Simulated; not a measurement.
# K4HgP2, r2SCAN: a self-consistent calculation at fixed positions

Program: an electronic-structure code (development build), plane waves with its own PAW datasets. The cell is strained, with displaced atoms. It was generated, and needn't be a real material.

## Input

Lengths are in Å, energies in eV and positions fractional. Keys for the starting density, mixing and convergence are left out.

```yaml
crystal:
  lattice:
    - [2.868363, 4.981757, 0.005971]
    - [-2.881413, 4.989291, 0.037759]
    - [-0.046056, -3.283645, 9.123341]
  atoms:
    - { symbol: K, position: [0.375923, 0.399668, 0.167667] }
    - { symbol: K, position: [0.61385, 0.600076, 0.831571] }
    - { symbol: Hg, position: [0.996222, 0.005646, 0.003041] }
    - { symbol: P, position: [0.099361, 0.075907, 0.268843] }
    - { symbol: P, position: [0.917009, 0.911024, 0.737025] }
    - { symbol: K, position: [0.211671, 0.211682, 0.632789] }
    - { symbol: K, position: [0.764696, 0.813847, 0.37951] }
kpoints:
  mp_grid: { grid: [4, 4, 2], shift: [0.5, 0.0, 0.5] }
magnetization:
  spin_polarized: false
scf:
  occupations: { method: fermi_dirac }
  lower_state_search: "off"
hamiltonian:
  pseudopotentials: { kind: paw }
  xc: r2scan
basis:
  ecutwfc: 500
```

## Result

- Free energy: -21519.4627 eV per cell, -3074.2090 eV per atom (its zero depends on the PAW datasets)
- Energy extrapolated to zero smearing: -21519.4626 eV per cell
- Valence electrons: 66
- k-points at the start of the run: 16
- Spin: not polarised

Electrons near each atom are the smooth valence density's integral over a sphere (radii in Å: K 1.40, Hg 1.40, P 1.39). The spheres may overlap, only waves up to 11 Å⁻¹ are summed, and the values aren't ionic charges.

| Atom | Electrons |
|---|---|
| K 1 | 7.83 |
| K 2 | 7.83 |
| Hg 3 | 18.71 |
| P 4 | 4.36 |
| P 5 | 4.36 |
| K 6 | 7.83 |
| K 7 | 7.83 |

Long-wave Fourier components of the smooth valence density, as its integral over the cell times exp(-iG·r), in electrons:

| h k l | d, Å | Re | Im |
|---|---|---|---|
| 0 0 1 | 9.137 | 14.5 | 0.11 |
| 0 1 0 | 4.918 | 16.2 | -0.68 |
| 1 1 -1 | 4.897 | 16.2 | -0.03 |
| 1 0 0 | 4.891 | 15.0 | -0.08 |
| 1 1 0 | 4.698 | 10.2 | -0.06 |
| 1 0 -1 | 4.684 | 11.6 | -0.56 |
| 0 1 -1 | 4.665 | 8.54 | 0.40 |
| 0 0 2 | 4.569 | 1.79 | -0.37 |
| 0 1 1 | 4.059 | 5.92 | -1.62 |
| 1 0 1 | 4.016 | 6.82 | 0.19 |
| 1 1 -2 | 4.015 | 5.66 | 0.40 |
| 1 1 1 | 3.705 | 32.0 | -0.41 |
| 1 0 -2 | 3.694 | 32.3 | 3.02 |
| 0 1 -2 | 3.663 | 31.3 | -0.42 |

This state isn't known to be the ground state.
